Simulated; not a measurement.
# Ni9Y3, a composed functional: a self-consistent calculation at fixed positions

Program: an electronic-structure code (development build), plane waves with its own PAW datasets. The cell matches entry 2310248 of the Crystallography Open Database, at 0.982 times its volume per atom.

## Input

Lengths are in Å, energies in eV and positions fractional. Keys for the starting density, mixing and convergence are left out.

```yaml
crystal:
  lattice:
    - [2.47378363, 1.42824367, 8.10001015]
    - [-2.47378363, 1.42824367, 8.10001015]
    - [0.0, -2.8564774, 8.10001015]
  atoms:
    - { symbol: Ni, position: [0.5835, 0.0778, 0.5835] }
    - { symbol: Ni, position: [0.5835, 0.5835, 0.0778] }
    - { symbol: Ni, position: [0.0778, 0.5835, 0.5835] }
    - { symbol: Ni, position: [0.4165, 0.9222, 0.4165] }
    - { symbol: Ni, position: [0.9222, 0.4165, 0.4165] }
    - { symbol: Ni, position: [0.4165, 0.4165, 0.9222] }
    - { symbol: Ni, position: [0.3336, 0.3336, 0.3336] }
    - { symbol: Ni, position: [0.6664, 0.6664, 0.6664] }
    - { symbol: "Y", position: [0.0, 0.0, 0.0] }
    - { symbol: Ni, position: [0.5, 0.5, 0.5] }
    - { symbol: "Y", position: [0.1386, 0.1386, 0.1386] }
    - { symbol: "Y", position: [0.8614, 0.8614, 0.8614] }
kpoints:
  mp_grid: { grid: [4, 4, 4], shift: [0.5, 0.5, 0.5] }
magnetization:
  spin_polarized: false
scf:
  occupations: { method: fermi_dirac, width: 0.0222 }
  lower_state_search: "off"
hamiltonian:
  pseudopotentials: { kind: paw }
  xc: { exchange: { rpw86: 0.71, slater: 0.29 }, correlation: pbe }
basis:
  ecutwfc: 420
```

## Result

- Free energy: -63984.5405 eV per cell, -5332.0450 eV per atom (its zero depends on the PAW datasets)
- Energy extrapolated to zero smearing: -63984.5272 eV per cell
- Valence electrons: 195
- k-points at the start of the run: 10
- Spin: not polarised

Electrons near each atom are the smooth valence density's integral over a sphere (radii in Å: Ni 1.38, Y 1.40). The spheres may overlap, only waves up to 11 Å⁻¹ are summed, and the values aren't ionic charges.

| Atom | Electrons |
|---|---|
| Ni 1 | 17.90 |
| Ni 2 | 17.90 |
| Ni 3 | 17.90 |
| Ni 4 | 17.90 |
| Ni 5 | 17.90 |
| Ni 6 | 17.90 |
| Ni 7 | 17.84 |
| Ni 8 | 17.84 |
| Y 9 | 8.94 |
| Ni 10 | 17.85 |
| Y 11 | 9.01 |
| Y 12 | 9.01 |

Long-wave Fourier components of the smooth valence density, as its integral over the cell times exp(-iG·r), in electrons:

| h k l | d, Å | Re | Im |
|---|---|---|---|
| 1 1 1 | 8.100 | 13.5 | 0.00 |
| 0 1 0 | 4.220 | -40.8 | 0.00 |
| 1 0 0 | 4.220 | -40.8 | 0.00 |
| 0 0 1 | 4.220 | -40.8 | 0.00 |
| 2 2 2 | 4.050 | -31.8 | 0.00 |
| 1 1 0 | 4.041 | -12.4 | 0.00 |
| 0 1 1 | 4.041 | -12.4 | 0.00 |
| 1 0 1 | 4.041 | -12.4 | 0.00 |
| 1 2 1 | 3.501 | 9.08 | 0.00 |
| 2 1 1 | 3.501 | 9.08 | 0.00 |
| 1 1 2 | 3.501 | 9.08 | 0.00 |
| 2 2 1 | 3.214 | -3.41 | 0.00 |
| 1 2 2 | 3.214 | -3.41 | 0.00 |
| 2 1 2 | 3.214 | -3.41 | 0.00 |

This state isn't known to be the ground state.
